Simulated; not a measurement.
# TlF6Ga, r2SCAN: a self-consistent calculation at fixed positions

Program: an electronic-structure code (development build), plane waves with its own PAW datasets. The cell is a known structure type with other elements put in, then strained and with its atoms displaced. It was generated, and needn't be a real material.

## Input

Lengths are in Å, energies in eV and positions fractional. Keys for the starting density, mixing and convergence are left out.

```yaml
crystal:
  lattice:
    - [5.19721, 0.007057, -0.085811]
    - [-2.592493, 4.705427, 0.144468]
    - [-2.67225, 1.669555, 4.514972]
  atoms:
    - { symbol: Tl, position: [0.45981, 0.501705, 0.499895] }
    - { symbol: F, position: [0.406232, 0.992808, 0.271224] }
    - { symbol: F, position: [0.067383, 0.214599, 0.240075] }
    - { symbol: F, position: [0.74654, 0.536119, 0.18086] }
    - { symbol: F, position: [0.583442, 0.938181, 0.773878] }
    - { symbol: F, position: [0.975751, 0.793263, 0.735363] }
    - { symbol: F, position: [0.20739, 0.444333, 0.747055] }
    - { symbol: Ga, position: [0.937333, 0.873907, 0.001045] }
kpoints:
  mp_grid: { grid: [4, 4, 4], shift: [0.5, 0.5, 0.5] }
magnetization:
  spin_polarized: false
scf:
  occupations: { method: fermi_dirac, width: 0.012 }
  lower_state_search: "off"
hamiltonian:
  pseudopotentials: { kind: paw }
  xc: r2scan
total_charge: 1
basis:
  ecutwfc: 500
```

## Result

- Free energy: -20106.7314 eV per cell, -2513.3414 eV per atom (its zero depends on the PAW datasets)
- Energy extrapolated to zero smearing: -20106.7263 eV per cell
- Valence electrons: 67
- k-points at the start of the run: 32
- Spin: not polarised

Electrons near each atom are the smooth valence density's integral over a sphere (radii in Å: Tl 1.40, F 0.96, Ga 1.40). The spheres may overlap, only waves up to 11 Å⁻¹ are summed, and the values aren't ionic charges.

| Atom | Electrons |
|---|---|
| Tl 1 | 10.78 |
| F 2 | 6.55 |
| F 3 | 6.52 |
| F 4 | 6.77 |
| F 5 | 6.70 |
| F 6 | 6.65 |
| F 7 | 6.54 |
| Ga 8 | 13.78 |

Long-wave Fourier components of the smooth valence density, as its integral over the cell times exp(-iG·r), in electrons:

| h k l | d, Å | Re | Im |
|---|---|---|---|
| 0 0 1 | 4.433 | 3.71 | 0.53 |
| 0 1 0 | 4.375 | 1.34 | 9.34 |
| 1 -1 -1 | 4.366 | 10.8 | -6.44 |
| 1 0 0 | 4.299 | 3.62 | 0.01 |
| 0 1 1 | 3.925 | 2.50 | 6.55 |
| 1 0 -1 | 3.772 | 14.9 | 7.23 |
| 1 -1 0 | 3.664 | 15.9 | -0.54 |
| 1 -1 -2 | 2.750 | 19.3 | -0.38 |
| 1 1 0 | 2.690 | -4.53 | 6.22 |
| 1 -2 -1 | 2.681 | 0.00 | -5.06 |
| 1 0 1 | 2.676 | 14.6 | 9.20 |
| 0 1 -1 | 2.660 | 18.5 | 6.30 |
| 2 -1 -1 | 2.598 | -1.00 | 5.21 |
| 0 1 2 | 2.361 | -2.80 | 10.4 |

This state isn't known to be the ground state.
